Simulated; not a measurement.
# EuN, PBE +U: a self-consistent calculation at fixed positions

Program: an electronic-structure code (development build), plane waves with its own PAW datasets. The cell is a known structure type with other elements put in, at an estimated volume. It was generated, and needn't be a real material.

## Input

Lengths are in Å, energies in eV and positions fractional. Keys for the starting density, mixing and convergence are left out.

```yaml
crystal:
  lattice:
    - [0.0, 2.45973876, 2.45973876]
    - [2.45973876, 0.0, 2.45973876]
    - [2.45973876, 2.45973876, 0.0]
  atoms:
    - { symbol: Eu, position: [0.0, 0.0, 0.0], spin: 6.0 }
    - { symbol: "N", position: [0.5, 0.5, 0.5] }
kpoints:
  mp_grid: { grid: [6, 6, 6], shift: [0.0, 0.0, 0.0] }
magnetization:
  spin_polarized: true
scf:
  occupations: { method: fermi_dirac }
hamiltonian:
  pseudopotentials: { kind: paw }
  xc: pbe
  hubbard:
    projectors: all-electron-ortho-atomic
    sites: [{ species: Eu, l: f, u_eff: 4.1 }]
basis:
  ecutwfc: 420
```

## Result

- Free energy: -9151.4912 eV per cell, -4575.7456 eV per atom (its zero depends on the PAW datasets)
- Energy extrapolated to zero smearing: -9151.4784 eV per cell
- Valence electrons: 22
- k-points at the start of the run: 112 (the crystal's symmetry wasn't imposed)
- Spin: collinear
- Total spin moment of the cell: about 6.0 μB

Electrons near each atom are the smooth valence density's integral over a sphere (radii in Å: Eu 1.40, N 1.02). The spheres may overlap, only waves up to 11 Å⁻¹ are summed, and the values aren't ionic charges. The spin moments are the program's own, from other spheres that don't overlap.

| Atom | Electrons | Spin moment, μB |
|---|---|---|
| Eu 1 | 14.87 | 6.00 |
| N 2 | 4.83 | -0.23 |

Eigenvalues of the Hubbard occupation matrices (spin up; spin down):

- Eu 1 4f: 0.16 0.99 0.99 1.00 1.00 1.00 1.00; 0.00 0.00 0.00 0.01 0.01 0.01 0.01

Long-wave Fourier components of the smooth valence density, as its integral over the cell times exp(-iG·r), in electrons:

| h k l | d, Å | Re | Im |
|---|---|---|---|
| 0 0 1 | 2.840 | 5.77 | 0.00 |
| 0 1 0 | 2.840 | 5.75 | 0.00 |
| 1 0 0 | 2.840 | 5.77 | 0.00 |
| 1 1 1 | 2.840 | 5.77 | 0.00 |
| 0 1 1 | 2.460 | 10.7 | 0.00 |
| 1 0 1 | 2.460 | 10.7 | 0.00 |
| 1 1 0 | 2.460 | 10.7 | 0.00 |
| 0 1 -1 | 1.739 | 5.97 | 0.00 |
| 1 0 -1 | 1.739 | 5.96 | 0.00 |
| 1 1 2 | 1.739 | 5.96 | 0.00 |
| 1 2 1 | 1.739 | 5.97 | 0.00 |
| 1 -1 0 | 1.739 | 5.97 | 0.00 |
| 2 1 1 | 1.739 | 5.96 | 0.00 |
| 0 1 2 | 1.483 | 2.11 | 0.00 |

This state isn't known to be the ground state.
